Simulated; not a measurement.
# YRh2Si2, a composed functional: a self-consistent calculation at fixed positions

Program: an electronic-structure code (development build), plane waves with its own PAW datasets. The cell is a known structure type with other elements put in, at an estimated volume. It was generated, and needn't be a real material.

## Input

Lengths are in Å, energies in eV and positions fractional. Keys for the starting density, mixing and convergence are left out.

```yaml
crystal:
  lattice:
    - [0.0, 4.008524, 0.0]
    - [4.008524, 0.0, 0.0]
    - [2.004262, 2.004262, -4.901781]
  atoms:
    - { symbol: "Y", position: [0.0, 0.0, 0.0] }
    - { symbol: Rh, position: [0.75, 0.25, 0.5] }
    - { symbol: Rh, position: [0.25, 0.75, 0.5] }
    - { symbol: Si, position: [0.375, 0.375, 0.25] }
    - { symbol: Si, position: [0.625, 0.625, 0.75] }
kpoints:
  mp_grid: { grid: [5, 5, 4], shift: [0.5, 0.5, 0.5] }
magnetization:
  spin_polarized: false
scf:
  occupations: { method: fermi_dirac }
  lower_state_search: "off"
hamiltonian:
  pseudopotentials: { kind: paw }
  xc: { exchange: r2scan, correlation: pbe }
basis:
  ecutwfc: 500
```

## Result

- Free energy: -17972.6847 eV per cell, -3594.5369 eV per atom (its zero depends on the PAW datasets)
- Energy extrapolated to zero smearing: -17972.6493 eV per cell
- Valence electrons: 53
- k-points at the start of the run: 30
- Spin: not polarised

Electrons near each atom are the smooth valence density's integral over a sphere (radii in Å: Y 1.40, Rh 1.40, Si 1.40). The spheres may overlap, only waves up to 11 Å⁻¹ are summed, and the values aren't ionic charges.

| Atom | Electrons |
|---|---|
| Y 1 | 8.87 |
| Rh 2 | 16.74 |
| Rh 3 | 16.74 |
| Si 4 | 4.08 |
| Si 5 | 4.08 |

Long-wave Fourier components of the smooth valence density, as its integral over the cell times exp(-iG·r), in electrons:

| h k l | d, Å | Re | Im |
|---|---|---|---|
| 0 0 1 | 4.902 | -20.4 | 0.00 |
| 0 1 0 | 3.710 | 3.98 | 0.00 |
| 0 1 1 | 3.710 | 3.98 | 0.00 |
| 1 0 0 | 3.710 | 3.98 | 0.00 |
| 1 0 1 | 3.710 | 3.98 | 0.00 |
| 1 1 1 | 2.834 | -13.8 | 0.00 |
| 1 -1 0 | 2.834 | -13.8 | 0.00 |
| 0 1 2 | 2.533 | 5.02 | 0.00 |
| 0 1 -1 | 2.533 | 5.02 | 0.00 |
| 1 0 2 | 2.533 | 5.02 | 0.00 |
| 1 0 -1 | 2.533 | 5.02 | 0.00 |
| 1 1 0 | 2.454 | 21.5 | 0.00 |
| 1 1 2 | 2.454 | 21.5 | 0.00 |
| 1 -1 1 | 2.454 | 21.5 | 0.00 |

This state isn't known to be the ground state.
